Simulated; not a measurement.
# Cu2Ga2S4, r2SCAN +U: a self-consistent calculation at fixed positions

Program: an electronic-structure code (development build), plane waves with its own PAW datasets. The cell matches entry 9009928 of the Crystallography Open Database, at 0.965 times its volume per atom.

## Input

Lengths are in Å, energies in eV and positions fractional. Keys for the starting density, mixing and convergence are left out.

```yaml
crystal:
  lattice:
    - [-2.6435499, 2.6435499, 5.17742534]
    - [2.6435499, -2.6435499, 5.17742534]
    - [2.6435499, 2.6435499, -5.17742534]
  atoms:
    - { symbol: Cu, position: [0.0, 0.0, 0.0] }
    - { symbol: Cu, position: [0.75, 0.25, 0.5] }
    - { symbol: Ga, position: [0.5, 0.5, 0.0] }
    - { symbol: Ga, position: [0.25, 0.75, 0.5] }
    - { symbol: S, position: [0.375, 0.397, 0.522] }
    - { symbol: S, position: [0.603, 0.125, 0.978] }
    - { symbol: S, position: [0.875, 0.853, 0.478] }
    - { symbol: S, position: [0.147, 0.625, 0.022] }
kpoints:
  mp_grid: { grid: [4, 4, 5], shift: [0.0, 0.0, 0.0] }
magnetization:
  spin_polarized: false
scf:
  occupations: { method: fermi_dirac }
hamiltonian:
  pseudopotentials: { kind: paw }
  xc: r2scan
  hubbard:
    projectors: all-electron-ortho-atomic
    sites: [{ species: Cu, l: d, u_eff: 6.06 }]
basis:
  ecutwfc: 500
```

## Result

- Free energy: -24470.8140 eV per cell, -3058.8518 eV per atom (its zero depends on the PAW datasets)
- Energy extrapolated to zero smearing: -24470.8140 eV per cell
- Valence electrons: 88
- k-points at the start of the run: 27
- Spin: not polarised

Electrons near each atom are the smooth valence density's integral over a sphere (radii in Å: Cu 1.40, Ga 1.40, S 1.32). The spheres may overlap, only waves up to 11 Å⁻¹ are summed, and the values aren't ionic charges.

| Atom | Electrons |
|---|---|
| Cu 1 | 18.76 |
| Cu 2 | 18.76 |
| Ga 3 | 12.69 |
| Ga 4 | 12.69 |
| S 5 | 5.58 |
| S 6 | 5.58 |
| S 7 | 5.58 |
| S 8 | 5.58 |

Eigenvalues of the Hubbard occupation matrices (for one spin):

- Cu 1 3d: 0.99 0.99 0.99 0.99 0.99
- Cu 2 3d: 0.99 0.99 0.99 0.99 0.99

Long-wave Fourier components of the smooth valence density, as its integral over the cell times exp(-iG·r), in electrons:

| h k l | d, Å | Re | Im |
|---|---|---|---|
| 0 1 0 | 4.709 | 5.22 | -5.22 |
| 0 1 -1 | 4.709 | 5.22 | 5.22 |
| 1 0 0 | 4.709 | 5.22 | 5.22 |
| 1 0 -1 | 4.709 | 5.22 | -5.22 |
| 0 2 -1 | 3.031 | 47.6 | -10.7 |
| 1 1 0 | 3.031 | 47.6 | 10.7 |
| 1 1 -2 | 3.031 | 47.6 | 10.7 |
| 2 0 -1 | 3.031 | 47.6 | -10.7 |
| 1 2 -2 | 2.890 | 6.10 | -6.10 |
| 1 2 -1 | 2.890 | 6.10 | 6.10 |
| 2 1 -2 | 2.890 | 6.10 | 6.10 |
| 2 1 -1 | 2.890 | 6.10 | -6.10 |
| 1 -1 1 | 2.643 | 36.4 | 0.00 |
| 1 -1 -1 | 2.643 | 36.4 | 0.00 |

This state isn't known to be the ground state.
